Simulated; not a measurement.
# Sb2Ni, r2SCAN: a self-consistent calculation at fixed positions

Program: an electronic-structure code (development build), plane waves with its own PAW datasets. The cell is a known structure type with other elements put in, at an estimated volume. It was generated, and needn't be a real material.

## Input

Lengths are in Å, energies in eV and positions fractional. Keys for the starting density, mixing and convergence are left out.

```yaml
crystal:
  lattice:
    - [0.0, 3.571347, 0.0]
    - [3.571347, 0.0, 0.0]
    - [1.785673, 1.785673, -6.276052]
  atoms:
    - { symbol: Sb, position: [0.34, 0.34, 0.32] }
    - { symbol: Sb, position: [0.66, 0.66, 0.68] }
    - { symbol: Ni, position: [0.0, 0.0, 0.0] }
kpoints:
  mp_grid: { grid: [5, 5, 3], shift: [0.5, 0.5, 0.5] }
magnetization:
  spin_polarized: false
scf:
  occupations: { method: fermi_dirac }
  lower_state_search: "off"
hamiltonian:
  pseudopotentials: { kind: paw }
  xc: r2scan
basis:
  ecutwfc: 500
```

## Result

- Free energy: -18841.2193 eV per cell, -6280.4064 eV per atom (its zero depends on the PAW datasets)
- Energy extrapolated to zero smearing: -18841.1818 eV per cell
- Valence electrons: 48
- k-points at the start of the run: 24
- Spin: not polarised

Electrons near each atom are the smooth valence density's integral over a sphere (radii in Å: Sb 1.40, Ni 1.38). The spheres may overlap, only waves up to 11 Å⁻¹ are summed, and the values aren't ionic charges.

| Atom | Electrons |
|---|---|
| Sb 1 | 12.87 |
| Sb 2 | 12.87 |
| Ni 3 | 16.98 |

Long-wave Fourier components of the smooth valence density, as its integral over the cell times exp(-iG·r), in electrons:

| h k l | d, Å | Re | Im |
|---|---|---|---|
| 0 0 1 | 6.276 | 5.73 | 0.00 |
| 0 1 0 | 3.435 | 3.96 | 0.00 |
| 0 1 1 | 3.435 | 3.96 | 0.00 |
| 1 0 0 | 3.435 | 3.96 | 0.00 |
| 1 0 1 | 3.435 | 3.96 | 0.00 |
| 0 0 2 | 3.138 | 2.23 | 0.00 |
| 0 1 2 | 2.716 | 28.9 | 0.00 |
| 0 1 -1 | 2.716 | 28.9 | 0.00 |
| 1 0 2 | 2.716 | 28.9 | 0.00 |
| 1 0 -1 | 2.716 | 28.9 | 0.00 |
| 1 1 1 | 2.525 | 27.4 | 0.00 |
| 1 -1 0 | 2.525 | 27.5 | 0.00 |
| 1 -1 1 | 2.343 | 5.85 | 0.00 |
| 1 -1 -1 | 2.343 | 5.85 | 0.00 |

This state isn't known to be the ground state.
